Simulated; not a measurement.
# Sr2B4Ir4, r2SCAN0: a self-consistent calculation at fixed positions

Program: an electronic-structure code (development build), plane waves with its own PAW datasets. The cell is strained, with displaced atoms. It was generated, and needn't be a real material.

## Input

Lengths are in Å, energies in eV and positions fractional. Keys for the starting density, mixing and convergence are left out.

```yaml
crystal:
  lattice:
    - [0.015782, 4.747247, 3.062206]
    - [0.00051, -4.719284, 3.018575]
    - [5.385184, -0.005274, -3.025898]
  atoms:
    - { symbol: Sr, position: [0.001589, 0.032285, 0.0119] }
    - { symbol: Sr, position: [0.762884, 0.23985, 0.50624] }
    - { symbol: B, position: [0.339366, 0.709351, 0.054086] }
    - { symbol: B, position: [0.691717, 0.362394, 0.025804] }
    - { symbol: B, position: [0.41091, 0.567856, 0.470406] }
    - { symbol: B, position: [0.071188, 0.907221, 0.528235] }
    - { symbol: Ir, position: [0.326971, 0.36458, 0.729328] }
    - { symbol: Ir, position: [0.59451, 0.631453, 0.235982] }
    - { symbol: Ir, position: [0.358824, 0.88673, 0.747153] }
    - { symbol: Ir, position: [0.084382, 0.602211, 0.218645] }
kpoints:
  mp_grid: { grid: [2, 2, 2], shift: [0, 0, 0] }
magnetization:
  spin_polarized: false
scf:
  occupations: { method: fermi_dirac }
hamiltonian:
  pseudopotentials: { kind: paw }
  xc: r2scan0
basis:
  ecutwfc: 500
```

## Result

The hybrid ran on the mesh above. Its free energy and density were then corrected to a 4×4×4 mesh, by adding the change that an r2SCAN run showed between the two meshes.

- Free energy: -55520.0643 eV per cell, -5552.0064 eV per atom (its zero depends on the PAW datasets)
- Valence electrons: 100
- k-points at the start of the run: 8
- Spin: not polarised

Electrons near each atom are the smooth valence density's integral over a sphere (radii in Å: Sr 1.40, B 1.15, Ir 1.40). The spheres may overlap, only waves up to 11 Å⁻¹ are summed, and the values aren't ionic charges.

| Atom | Electrons |
|---|---|
| Sr 1 | 8.11 |
| Sr 2 | 8.13 |
| B 3 | 3.45 |
| B 4 | 3.33 |
| B 5 | 2.99 |
| B 6 | 3.26 |
| Ir 7 | 16.25 |
| Ir 8 | 16.69 |
| Ir 9 | 16.37 |
| Ir 10 | 16.69 |

Long-wave Fourier components of the smooth valence density, as its integral over the cell times exp(-iG·r), in electrons:

| h k l | d, Å | Re | Im |
|---|---|---|---|
| 0 0 1 | 5.393 | 1.85 | -1.18 |
| 1 -1 0 | 4.733 | -0.71 | 4.37 |
| 1 0 0 | 4.650 | -8.68 | -16.9 |
| 1 0 -1 | 4.627 | -15.9 | 10.8 |
| 0 1 0 | 4.612 | -13.5 | 10.8 |
| 0 1 -1 | 4.602 | -17.0 | -14.2 |
| 1 -1 1 | 3.563 | 6.05 | -0.70 |
| 1 -1 -1 | 3.552 | 2.97 | -0.06 |
| 1 1 -1 | 3.040 | -0.07 | -0.42 |
| 1 0 1 | 2.954 | 21.2 | -12.8 |
| 0 1 1 | 2.942 | 15.7 | 20.9 |
| 1 0 -2 | 2.937 | 18.1 | 20.0 |
| 0 1 -2 | 2.934 | 14.2 | -20.5 |
| 2 -1 0 | 2.724 | -9.19 | 0.51 |

This state isn't known to be the ground state.
